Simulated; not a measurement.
# HgAg2I4, PBE: a self-consistent calculation at fixed positions

Program: an electronic-structure code (development build), plane waves with its own PAW datasets. The cell is disordered. It was generated, and needn't be a real material.

## Input

Lengths are in Å, energies in eV and positions fractional. Keys for the starting density, mixing and convergence are left out.

```yaml
crystal:
  lattice:
    - [6.158933, 0.500898, -0.701015]
    - [-0.373481, 6.955083, -0.825818]
    - [-0.393489, -0.840185, 6.240424]
  atoms:
    - { symbol: Hg, position: [0.697791, 0.650164, 0.132086] }
    - { symbol: Ag, position: [0.802854, 0.178062, 0.13284] }
    - { symbol: Ag, position: [0.205496, 0.838406, 0.995479] }
    - { symbol: I, position: [0.35775, 0.125844, 0.512724] }
    - { symbol: I, position: [0.875396, 0.989409, 0.589473] }
    - { symbol: I, position: [0.256489, 0.359353, 0.014565] }
    - { symbol: I, position: [0.826371, 0.519933, 0.628989] }
kpoints:
  mp_grid: { grid: [3, 3, 3], shift: [0.5, 0.5, 0.0] }
magnetization:
  spin_polarized: false
scf:
  occupations: { method: fermi_dirac }
  lower_state_search: "off"
hamiltonian:
  pseudopotentials: { kind: paw }
  xc: pbe
basis:
  ecutwfc: 420
```

## Result

- Free energy: -59043.8932 eV per cell, -8434.8419 eV per atom (its zero depends on the PAW datasets)
- Energy extrapolated to zero smearing: -59043.7913 eV per cell
- Valence electrons: 126
- k-points at the start of the run: 14
- Spin: not polarised

Electrons near each atom are the smooth valence density's integral over a sphere (radii in Å: Hg 1.40, Ag 1.40, I 1.40). The spheres may overlap, only waves up to 11 Å⁻¹ are summed, and the values aren't ionic charges.

| Atom | Electrons |
|---|---|
| Hg 1 | 18.44 |
| Ag 2 | 17.71 |
| Ag 3 | 17.72 |
| I 4 | 14.96 |
| I 5 | 14.95 |
| I 6 | 15.00 |
| I 7 | 14.99 |

Long-wave Fourier components of the smooth valence density, as its integral over the cell times exp(-iG·r), in electrons:

| h k l | d, Å | Re | Im |
|---|---|---|---|
| 0 1 0 | 6.800 | 7.10 | -5.81 |
| 1 0 0 | 6.113 | 11.9 | 13.6 |
| 0 0 1 | 6.017 | 17.5 | -6.77 |
| 0 1 -1 | 5.170 | -10.9 | 9.10 |
| 1 0 -1 | 4.734 | -8.90 | -23.1 |
| 1 -1 0 | 4.557 | 11.2 | -14.2 |
| 1 1 0 | 4.535 | -0.60 | -9.02 |
| 1 1 -1 | 4.278 | 24.3 | 2.54 |
| 0 1 1 | 4.046 | -15.3 | 10.4 |
| 1 0 1 | 3.948 | 8.27 | -4.41 |
| 1 -1 1 | 3.683 | 6.48 | 11.1 |
| 1 -1 -1 | 3.584 | -13.6 | 14.8 |
| 0 2 0 | 3.400 | 0.76 | -13.0 |
| 0 2 -1 | 3.325 | -18.4 | -4.32 |

This state isn't known to be the ground state.
